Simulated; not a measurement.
# Na2N4P2O, r2SCAN: a self-consistent calculation at fixed positions

Program: an electronic-structure code (development build), plane waves with its own PAW datasets. The cell is a crystal's, with a point defect. It was generated, and needn't be a real material.

## Input

Lengths are in Å, energies in eV and positions fractional. Keys for the starting density, mixing and convergence are left out.

```yaml
crystal:
  lattice:
    - [-2.542964, 2.544988, 3.57057]
    - [2.544159, -2.543514, 3.570371]
    - [2.542845, 2.543395, -3.569519]
  atoms:
    - { symbol: Na, position: [0.496475, 0.497441, 0.006868] }
    - { symbol: Na, position: [0.259238, 0.756355, 0.503996] }
    - { symbol: "N", position: [0.354751, 0.244245, 0.34164] }
    - { symbol: "N", position: [0.770424, 0.127081, 0.151261] }
    - { symbol: "N", position: [0.872678, 0.006779, 0.641655] }
    - { symbol: "N", position: [0.01736, 0.64104, 0.901154] }
    - { symbol: P, position: [0.996519, 0.031236, 0.02422] }
    - { symbol: P, position: [0.71303, 0.212616, 0.463985] }
    - { symbol: O, position: [0.382205, 0.961823, 0.144235] }
kpoints:
  mp_grid: { grid: [4, 4, 5], shift: [0.5, 0.5, 0.0] }
magnetization:
  spin_polarized: false
scf:
  occupations: { method: gaussian, width: 0.0986 }
  lower_state_search: "off"
hamiltonian:
  pseudopotentials: { kind: paw }
  xc: r2scan
basis:
  ecutwfc: 500
```

## Result

- Free energy: -6597.6527 eV per cell, -733.0725 eV per atom (its zero depends on the PAW datasets)
- Energy extrapolated to zero smearing: -6597.6527 eV per cell
- Valence electrons: 54
- k-points at the start of the run: 40
- Spin: not polarised

Electrons near each atom are the smooth valence density's integral over a sphere (radii in Å: Na 1.40, N 1.02, P 1.39, O 0.95). The spheres may overlap, only waves up to 11 Å⁻¹ are summed, and the values aren't ionic charges.

| Atom | Electrons |
|---|---|
| Na 1 | 8.40 |
| Na 2 | 8.39 |
| N 3 | 5.96 |
| N 4 | 5.54 |
| N 5 | 5.33 |
| N 6 | 5.04 |
| P 7 | 8.36 |
| P 8 | 8.70 |
| O 9 | 6.42 |

Long-wave Fourier components of the smooth valence density, as its integral over the cell times exp(-iG·r), in electrons:

| h k l | d, Å | Re | Im |
|---|---|---|---|
| 1 0 0 | 4.145 | -4.26 | -4.72 |
| 0 1 0 | 4.144 | 5.55 | 1.45 |
| 0 1 -1 | 4.143 | 1.59 | 3.30 |
| 1 0 -1 | 4.143 | 0.46 | -4.80 |
| 1 -1 0 | 3.598 | -4.02 | -0.76 |
| 0 0 1 | 3.598 | 3.97 | -5.77 |
| 1 1 -1 | 3.571 | 1.70 | -3.81 |
| 1 -1 1 | 2.544 | 5.23 | 0.65 |
| 1 -1 -1 | 2.543 | 8.14 | -3.86 |
| 1 1 0 | 2.535 | 12.5 | 4.88 |
| 2 0 -1 | 2.534 | 11.4 | -4.99 |
| 0 2 -1 | 2.534 | 15.0 | -4.62 |
| 1 1 -2 | 2.534 | 17.1 | 6.63 |
| 1 0 1 | 2.168 | -6.65 | 10.5 |

This state isn't known to be the ground state.
